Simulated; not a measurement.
# BrSb3Ba2, r2SCAN: a self-consistent calculation at fixed positions

Program: an electronic-structure code (development build), plane waves with its own PAW datasets. The cell is a slab in vacuum. It was generated, and needn't be a real material.

## Input

Lengths are in Å, energies in eV and positions fractional. Keys for the starting density, mixing and convergence are left out.

```yaml
crystal:
  lattice:
    - [9.06371, 0.0, 0.0]
    - [-0.070169, 8.323573, 0.0]
    - [0.0, 0.0, 17.09522506]
  atoms:
    - { symbol: Br, position: [0.248068, 0.495902, 0.50080438] }
    - { symbol: Sb, position: [0.577761, 0.137852, 0.50107168] }
    - { symbol: Sb, position: [0.907725, 0.846678, 0.4999729] }
    - { symbol: Sb, position: [0.24881, 0.985021, 0.49721486] }
    - { symbol: Ba, position: [0.590783, 0.803663, 0.50278514] }
    - { symbol: Ba, position: [0.903687, 0.189944, 0.50072369] }
kpoints:
  mp_grid: { grid: [2, 2, 1], shift: [0.5, 0.5, 0.0] }
magnetization:
  spin_polarized: false
scf:
  occupations: { method: fermi_dirac }
  lower_state_search: "off"
hamiltonian:
  pseudopotentials: { kind: paw }
  xc: r2scan
efield:
  axis: 3
  dipole_correction: true
  amplitude: -0.231
basis:
  ecutwfc: 500
```

## Result

- Free energy: -34217.4750 eV per cell, -5702.9125 eV per atom (its zero depends on the PAW datasets)
- Energy extrapolated to zero smearing: -34217.3139 eV per cell
- Valence electrons: 72
- k-points at the start of the run: 2
- Spin: not polarised

Electrons near each atom are the smooth valence density's integral over a sphere (radii in Å: Br 1.40, Sb 1.40, Ba 1.40). The spheres may overlap, only waves up to 11 Å⁻¹ are summed, and the values aren't ionic charges.

| Atom | Electrons |
|---|---|
| Br 1 | 5.98 |
| Sb 2 | 13.16 |
| Sb 3 | 13.16 |
| Sb 4 | 12.86 |
| Ba 5 | 7.50 |
| Ba 6 | 7.46 |

Long-wave Fourier components of the smooth valence density, as its integral over the cell times exp(-iG·r), in electrons:

| h k l | d, Å | Re | Im |
|---|---|---|---|
| 0 0 1 | 17.095 | -70.2 | 0.18 |
| 1 0 0 | 9.063 | -0.65 | 3.01 |
| 0 0 2 | 8.548 | 65.1 | -0.28 |
| 0 1 0 | 8.324 | 30.1 | 2.10 |
| 1 0 1 | 8.008 | 0.29 | -3.10 |
| 1 0 -1 | 8.008 | 0.99 | -2.75 |
| 0 1 1 | 7.484 | -29.5 | -2.18 |
| 0 1 -1 | 7.484 | -29.5 | -1.94 |
| 1 0 2 | 6.218 | 0.06 | 3.02 |
| 1 0 -2 | 6.218 | -1.25 | 2.38 |
| 1 -1 0 | 6.157 | -1.01 | -2.57 |
| 1 1 0 | 6.105 | -1.08 | 11.0 |
| 0 1 2 | 5.963 | 27.8 | 2.19 |
| 0 1 -2 | 5.963 | 27.8 | 1.69 |

This state isn't known to be the ground state.
